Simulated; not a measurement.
# Ce2Ge2H2Co2, r2SCAN: a self-consistent calculation at fixed positions

Program: an electronic-structure code (development build), plane waves with its own PAW datasets. The cell is a crystal's, with a point defect. It was generated, and needn't be a real material.

## Input

Lengths are in Å, energies in eV and positions fractional. Keys for the starting density, mixing and convergence are left out.

```yaml
crystal:
  lattice:
    - [4.013358, 0.021877, -0.029448]
    - [0.021877, 3.942156, 0.050056]
    - [-0.056381, 0.095838, 7.448001]
  atoms:
    - { symbol: Ce, position: [0.247269, 0.290137, 0.66658] }
    - { symbol: Ge, position: [0.7259, 0.72067, 0.322098] }
    - { symbol: H, position: [0.244099, 0.746618, 0.500014] }
    - { symbol: H, position: [0.752895, 0.270684, 0.502829] }
    - { symbol: Ce, position: [0.287637, 0.263219, 0.175157] }
    - { symbol: Ge, position: [0.733214, 0.75147, 0.84626] }
    - { symbol: Co, position: [0.758633, 0.270691, 0.005293] }
    - { symbol: Co, position: [0.261211, 0.763285, 0.995404] }
kpoints:
  mp_grid: { grid: [5, 5, 3], shift: [0.5, 0.0, 0.5] }
magnetization:
  spin_polarized: false
scf:
  occupations: { method: fermi_dirac }
  lower_state_search: standard
hamiltonian:
  pseudopotentials: { kind: paw }
  xc: r2scan
basis:
  ecutwfc: 500
```

## Result

- Free energy: -32079.7740 eV per cell, -4009.9718 eV per atom (its zero depends on the PAW datasets)
- Energy extrapolated to zero smearing: -32079.6410 eV per cell
- Valence electrons: 88
- k-points at the start of the run: 38
- Spin: not polarised

Electrons near each atom are the smooth valence density's integral over a sphere (radii in Å: Ce 1.40, Ge 1.40, H 0.66, Co 1.39). The spheres may overlap, only waves up to 11 Å⁻¹ are summed, and the values aren't ionic charges.

| Atom | Electrons |
|---|---|
| Ce 1 | 9.32 |
| Ge 2 | 12.82 |
| H 3 | 0.64 |
| H 4 | 0.62 |
| Ce 5 | 10.01 |
| Ge 6 | 13.51 |
| Co 7 | 17.33 |
| Co 8 | 17.31 |

Long-wave Fourier components of the smooth valence density, as its integral over the cell times exp(-iG·r), in electrons:

| h k l | d, Å | Re | Im |
|---|---|---|---|
| 0 0 1 | 7.446 | 31.6 | -1.31 |
| 1 0 0 | 4.013 | -4.58 | 8.84 |
| 0 1 0 | 3.941 | -4.95 | 9.06 |
| 0 0 2 | 3.723 | 12.0 | 7.92 |
| 1 0 -1 | 3.555 | -2.39 | -0.12 |
| 0 1 1 | 3.521 | 0.28 | 2.70 |
| 1 0 1 | 3.510 | 0.57 | 3.45 |
| 0 1 -1 | 3.447 | 1.42 | 0.49 |
| 1 1 0 | 2.828 | -0.24 | -5.91 |
| 1 -1 0 | 2.796 | 0.42 | 0.06 |
| 1 0 -2 | 2.750 | 22.1 | -3.36 |
| 0 1 2 | 2.742 | -22.5 | -4.64 |
| 1 0 2 | 2.709 | -18.7 | -6.20 |
| 0 1 -2 | 2.672 | 23.9 | -4.73 |

This state isn't known to be the ground state.
